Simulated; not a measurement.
# La2Cu8P6, a composed functional: a self-consistent calculation at fixed positions

Program: an electronic-structure code (development build), plane waves with its own PAW datasets. The cell is disordered. It was generated, and needn't be a real material.

## Input

Lengths are in Å, energies in eV and positions fractional. Keys for the starting density, mixing and convergence are left out.

```yaml
crystal:
  lattice:
    - [6.895753, 0.316123, -1.383222]
    - [1.085164, 6.970016, -0.730078]
    - [-0.822533, -1.242187, 5.666279]
  atoms:
    - { symbol: La, position: [0.72633, 0.569224, 0.916865] }
    - { symbol: La, position: [0.398059, 0.257146, 0.452337] }
    - { symbol: Cu, position: [0.253642, 0.092462, 0.756978] }
    - { symbol: Cu, position: [0.980891, 0.841106, 0.823406] }
    - { symbol: Cu, position: [0.72463, 0.317498, 0.22555] }
    - { symbol: Cu, position: [0.886165, 0.20006, 0.608403] }
    - { symbol: Cu, position: [0.57541, 0.993912, 0.055706] }
    - { symbol: Cu, position: [0.292666, 0.681103, 0.695147] }
    - { symbol: Cu, position: [0.628262, 0.772478, 0.463104] }
    - { symbol: Cu, position: [0.369466, 0.449801, 0.021821] }
    - { symbol: P, position: [0.068519, 0.29606, 0.037044] }
    - { symbol: P, position: [0.186375, 0.835658, 0.373954] }
    - { symbol: P, position: [0.70423, 0.090216, 0.800204] }
    - { symbol: P, position: [0.309881, 0.878569, 0.105938] }
    - { symbol: P, position: [0.863944, 0.878968, 0.342248] }
    - { symbol: P, position: [0.026227, 0.093772, 0.227925] }
kpoints:
  mp_grid: { grid: [3, 3, 4], shift: [0.5, 0.0, 0.5] }
magnetization:
  spin_polarized: false
scf:
  occupations: { method: fermi_dirac }
  lower_state_search: "off"
hamiltonian:
  pseudopotentials: { kind: paw }
  xc:
    exchange: { pbe: { weight: 1.0, kappa: 1.12, mu: 0.1732 } }
    correlation: lda
basis:
  ecutwfc: 420
```

## Result

- Free energy: -70234.8084 eV per cell, -4389.6755 eV per atom (its zero depends on the PAW datasets)
- Energy extrapolated to zero smearing: -70234.6865 eV per cell
- Valence electrons: 204
- k-points at the start of the run: 18
- Spin: not polarised

Electrons near each atom are the smooth valence density's integral over a sphere (radii in Å: La 1.40, Cu 1.40, P 1.39). The spheres may overlap, only waves up to 11 Å⁻¹ are summed, and the values aren't ionic charges.

| Atom | Electrons |
|---|---|
| La 1 | 8.39 |
| La 2 | 8.49 |
| Cu 3 | 18.78 |
| Cu 4 | 18.75 |
| Cu 5 | 18.73 |
| Cu 6 | 18.99 |
| Cu 7 | 18.94 |
| Cu 8 | 18.74 |
| Cu 9 | 18.51 |
| Cu 10 | 18.43 |
| P 11 | 4.91 |
| P 12 | 5.19 |
| P 13 | 4.82 |
| P 14 | 5.06 |
| P 15 | 5.01 |
| P 16 | 5.23 |

Long-wave Fourier components of the smooth valence density, as its integral over the cell times exp(-iG·r), in electrons:

| h k l | d, Å | Re | Im |
|---|---|---|---|
| 0 1 0 | 6.651 | 23.9 | -3.37 |
| 1 0 0 | 6.583 | -16.2 | 4.85 |
| 0 0 1 | 5.296 | 11.1 | 23.2 |
| 1 1 0 | 4.976 | 23.1 | 0.73 |
| 1 0 -1 | 4.871 | -44.1 | -34.1 |
| 0 1 -1 | 4.857 | 12.7 | -20.1 |
| 1 1 -1 | 4.790 | -7.03 | 16.3 |
| 1 -1 0 | 4.429 | 3.89 | 11.5 |
| 0 1 1 | 3.672 | -22.2 | 8.08 |
| 1 0 1 | 3.644 | 21.6 | 14.0 |
| 1 -1 -1 | 3.411 | -2.00 | -27.6 |
| 1 -1 1 | 3.384 | 3.03 | -3.22 |
| 1 2 -1 | 3.329 | 3.31 | 32.3 |
| 0 2 0 | 3.325 | -22.2 | 5.46 |

This state isn't known to be the ground state.
